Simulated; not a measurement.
# Os8Th4, PBEsol: a self-consistent calculation at fixed positions

Program: an electronic-structure code (development build), plane waves with its own PAW datasets. The cell is strained, with displaced atoms. It was generated, and needn't be a real material.

## Input

Lengths are in Å, energies in eV and positions fractional. Keys for the starting density, mixing and convergence are left out.

```yaml
crystal:
  lattice:
    - [-3.76862, 0.074164, 4.068447]
    - [3.822416, 0.002825, 4.122244]
    - [-0.071339, 7.845779, 0.076988]
  atoms:
    - { symbol: Os, position: [0.013552, 0.250592, 0.618966] }
    - { symbol: Os, position: [0.477031, 0.783321, 0.119551] }
    - { symbol: Os, position: [0.24102, 0.509913, 0.860659] }
    - { symbol: Os, position: [0.738126, 0.008678, 0.366523] }
    - { symbol: Os, position: [0.255317, 0.991821, 0.384359] }
    - { symbol: Os, position: [0.760085, 0.479513, 0.895751] }
    - { symbol: Os, position: [0.000162, 0.739905, 0.649432] }
    - { symbol: Os, position: [0.525133, 0.241433, 0.134127] }
    - { symbol: Th, position: [0.01098, 0.004021, 0.013595] }
    - { symbol: Th, position: [0.517588, 0.497737, 0.498206] }
    - { symbol: Th, position: [0.985922, 0.518862, 0.252738] }
    - { symbol: Th, position: [0.49033, 0.97077, 0.752912] }
kpoints:
  mp_grid: { grid: [3, 3, 3], shift: [0.0, 0.5, 0.0] }
magnetization:
  spin_polarized: false
scf:
  occupations: { method: methfessel_paxton, width: 0.0151 }
  lower_state_search: "off"
hamiltonian:
  pseudopotentials: { kind: paw }
  xc: pbesol
basis:
  ecutwfc: 420
```

## Result

- Free energy: -142233.3739 eV per cell, -11852.7812 eV per atom (its zero depends on the PAW datasets)
- Energy extrapolated to zero smearing: -142233.3739 eV per cell
- Valence electrons: 176
- k-points at the start of the run: 14
- Spin: not polarised

Electrons near each atom are the smooth valence density's integral over a sphere (radii in Å: Os 1.40, Th 1.40). The spheres may overlap, only waves up to 11 Å⁻¹ are summed, and the values aren't ionic charges.

| Atom | Electrons |
|---|---|
| Os 1 | 14.80 |
| Os 2 | 14.91 |
| Os 3 | 14.89 |
| Os 4 | 14.90 |
| Os 5 | 14.86 |
| Os 6 | 14.82 |
| Os 7 | 14.88 |
| Os 8 | 14.91 |
| Th 9 | 8.70 |
| Th 10 | 8.64 |
| Th 11 | 8.64 |
| Th 12 | 8.65 |

Long-wave Fourier components of the smooth valence density, as its integral over the cell times exp(-iG·r), in electrons:

| h k l | d, Å | Re | Im |
|---|---|---|---|
| 0 0 1 | 7.844 | 1.31 | -0.57 |
| 0 1 0 | 5.606 | 2.66 | 1.00 |
| 1 0 0 | 5.528 | 0.44 | -0.41 |
| 1 0 1 | 4.577 | -12.6 | 25.5 |
| 0 1 -1 | 4.562 | -15.2 | 25.3 |
| 0 1 1 | 4.559 | -20.5 | -22.2 |
| 1 0 -1 | 4.463 | -22.4 | -20.7 |
| 1 1 0 | 4.095 | -0.35 | -2.59 |
| 0 0 2 | 3.922 | -2.13 | -0.53 |
| 1 -1 0 | 3.795 | -11.7 | -1.83 |
| 1 1 1 | 3.659 | 1.81 | -1.45 |
| 1 1 -1 | 3.601 | 2.11 | 1.40 |
| 1 -1 1 | 3.441 | -7.29 | 1.70 |
| 1 -1 -1 | 3.391 | -2.89 | -4.25 |

This state isn't known to be the ground state.
